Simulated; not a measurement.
# Nd2Sn6, PBE: a self-consistent calculation at fixed positions

Program: an electronic-structure code (development build), plane waves with its own PAW datasets. The cell matches entry 1523883 of the Crystallography Open Database, at 0.965 times its volume per atom.

## Input

Lengths are in Å, energies in eV and positions fractional. Keys for the starting density, mixing and convergence are left out.

```yaml
crystal:
  lattice:
    - [4.64901572, 0.0, 4.64901572]
    - [0.0, 4.64901572, 0.0]
    - [4.64901572, 0.0, -4.64901572]
  atoms:
    - { symbol: Nd, position: [0.0, 0.0, 0.0] }
    - { symbol: Nd, position: [0.5, 0.0, 0.5] }
    - { symbol: Sn, position: [0.25, 0.5, 0.75] }
    - { symbol: Sn, position: [0.75, 0.5, 0.25] }
    - { symbol: Sn, position: [0.0, 0.0, 0.5] }
    - { symbol: Sn, position: [0.5, 0.0, 0.0] }
    - { symbol: Sn, position: [0.25, 0.5, 0.25] }
    - { symbol: Sn, position: [0.75, 0.5, 0.75] }
kpoints:
  mp_grid: { grid: [3, 4, 3], shift: [0.0, 0.5, 0.0] }
magnetization:
  spin_polarized: true
scf:
  occupations: { method: gaussian, width: 0.0467 }
hamiltonian:
  pseudopotentials: { kind: paw }
  xc: pbe
basis:
  ecutwfc: 420
```

## Result

- Free energy: -50811.5226 eV per cell, -6351.4403 eV per atom (its zero depends on the PAW datasets)
- Energy extrapolated to zero smearing: -50811.5201 eV per cell
- Valence electrons: 112
- k-points at the start of the run: 18 (the crystal's symmetry wasn't imposed)
- Spin: collinear
- Total spin moment of the cell: about 0.0 μB

Electrons near each atom are the smooth valence density's integral over a sphere (radii in Å: Nd 1.40, Sn 1.40). The spheres may overlap, only waves up to 11 Å⁻¹ are summed, and the values aren't ionic charges. The spin moments are the program's own, from other spheres that don't overlap.

| Atom | Electrons | Spin moment, μB |
|---|---|---|
| Nd 1 | 11.65 | -3.37 |
| Nd 2 | 11.65 | 3.37 |
| Sn 3 | 12.26 | 0.00 |
| Sn 4 | 12.26 | 0.00 |
| Sn 5 | 12.26 | 0.00 |
| Sn 6 | 12.26 | 0.00 |
| Sn 7 | 12.26 | 0.00 |
| Sn 8 | 12.26 | 0.00 |

Long-wave Fourier components of the smooth valence density, as its integral over the cell times exp(-iG·r), in electrons:

| h k l | d, Å | Re | Im |
|---|---|---|---|
| 0 1 0 | 4.649 | -1.92 | 0.00 |
| 1 0 1 | 4.649 | -1.92 | 0.00 |
| 1 0 -1 | 4.649 | -1.92 | 0.00 |
| 0 0 2 | 3.287 | -3.04 | 0.00 |
| 1 1 1 | 3.287 | -3.01 | 0.00 |
| 1 1 -1 | 3.287 | -3.02 | 0.00 |
| 1 -1 1 | 3.287 | -3.02 | 0.00 |
| 1 -1 -1 | 3.287 | -3.01 | 0.00 |
| 2 0 0 | 3.287 | -3.03 | 0.00 |
| 0 1 2 | 2.684 | 55.3 | 0.00 |
| 0 1 -2 | 2.684 | 55.3 | 0.00 |
| 2 1 0 | 2.684 | 55.3 | 0.00 |
| 2 -1 0 | 2.684 | 55.3 | 0.00 |
| 0 2 0 | 2.325 | 46.6 | 0.00 |

This state isn't known to be the ground state. An open f shell has many self-consistent states, and a run often ends in a higher one.
